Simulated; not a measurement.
# Sn2Li2Be2, PBE: a self-consistent calculation at fixed positions

Program: an electronic-structure code (development build), plane waves with its own PAW datasets. The cell is a known structure type with other elements put in, then strained and with its atoms displaced. It was generated, and needn't be a real material.

## Input

Lengths are in Å, energies in eV and positions fractional. Keys for the starting density, mixing and convergence are left out.

```yaml
crystal:
  lattice:
    - [3.958245, 0.000771, 0.003379]
    - [0.000771, 3.952618, 0.000381]
    - [0.005605, 0.000633, 6.558768]
  atoms:
    - { symbol: Sn, position: [0.001795, 0.436498, 0.797764] }
    - { symbol: Sn, position: [0.512959, 0.974493, 0.217881] }
    - { symbol: Li, position: [0.98735, 0.484682, 0.332903] }
    - { symbol: Li, position: [0.478715, 0.009193, 0.636979] }
    - { symbol: Be, position: [0.965497, 0.003493, 0.002517] }
    - { symbol: Be, position: [0.472011, 0.473828, 0.981332] }
kpoints:
  mp_grid: { grid: [5, 5, 3], shift: [0.0, 0.0, 0.5] }
magnetization:
  spin_polarized: false
scf:
  occupations: { method: fermi_dirac, width: 0.0496 }
  lower_state_search: "off"
hamiltonian:
  pseudopotentials: { kind: paw }
  xc: pbe
basis:
  ecutwfc: 420
```

## Result

- Free energy: -12642.2432 eV per cell, -2107.0405 eV per atom (its zero depends on the PAW datasets)
- Energy extrapolated to zero smearing: -12642.2322 eV per cell
- Valence electrons: 38
- k-points at the start of the run: 38
- Spin: not polarised

Electrons near each atom are the smooth valence density's integral over a sphere (radii in Å: Sn 1.40, Li 1.40, Be 1.31). The spheres may overlap, only waves up to 11 Å⁻¹ are summed, and the values aren't ionic charges.

| Atom | Electrons |
|---|---|
| Sn 1 | 12.58 |
| Sn 2 | 12.47 |
| Li 3 | 2.62 |
| Li 4 | 2.62 |
| Be 5 | 2.13 |
| Be 6 | 2.05 |

Long-wave Fourier components of the smooth valence density, as its integral over the cell times exp(-iG·r), in electrons:

| h k l | d, Å | Re | Im |
|---|---|---|---|
| 0 0 1 | 6.559 | 6.20 | -0.42 |
| 1 0 0 | 3.958 | 0.04 | 0.63 |
| 0 1 0 | 3.953 | 0.69 | -2.83 |
| 1 0 1 | 3.392 | 2.36 | 14.4 |
| 1 0 -1 | 3.386 | 0.01 | -13.9 |
| 0 1 1 | 3.386 | 3.74 | -14.4 |
| 0 1 -1 | 3.385 | -5.68 | 12.9 |
| 0 0 2 | 3.279 | -15.2 | 1.46 |
| 1 1 0 | 2.797 | -17.3 | -3.67 |
| 1 -1 0 | 2.796 | -17.0 | 4.75 |
| 1 1 1 | 2.574 | 1.06 | 0.39 |
| 1 -1 1 | 2.573 | -1.46 | 2.29 |
| 1 1 -1 | 2.572 | -2.59 | -1.35 |
| 1 -1 -1 | 2.571 | 0.06 | 0.72 |

This state isn't known to be the ground state.
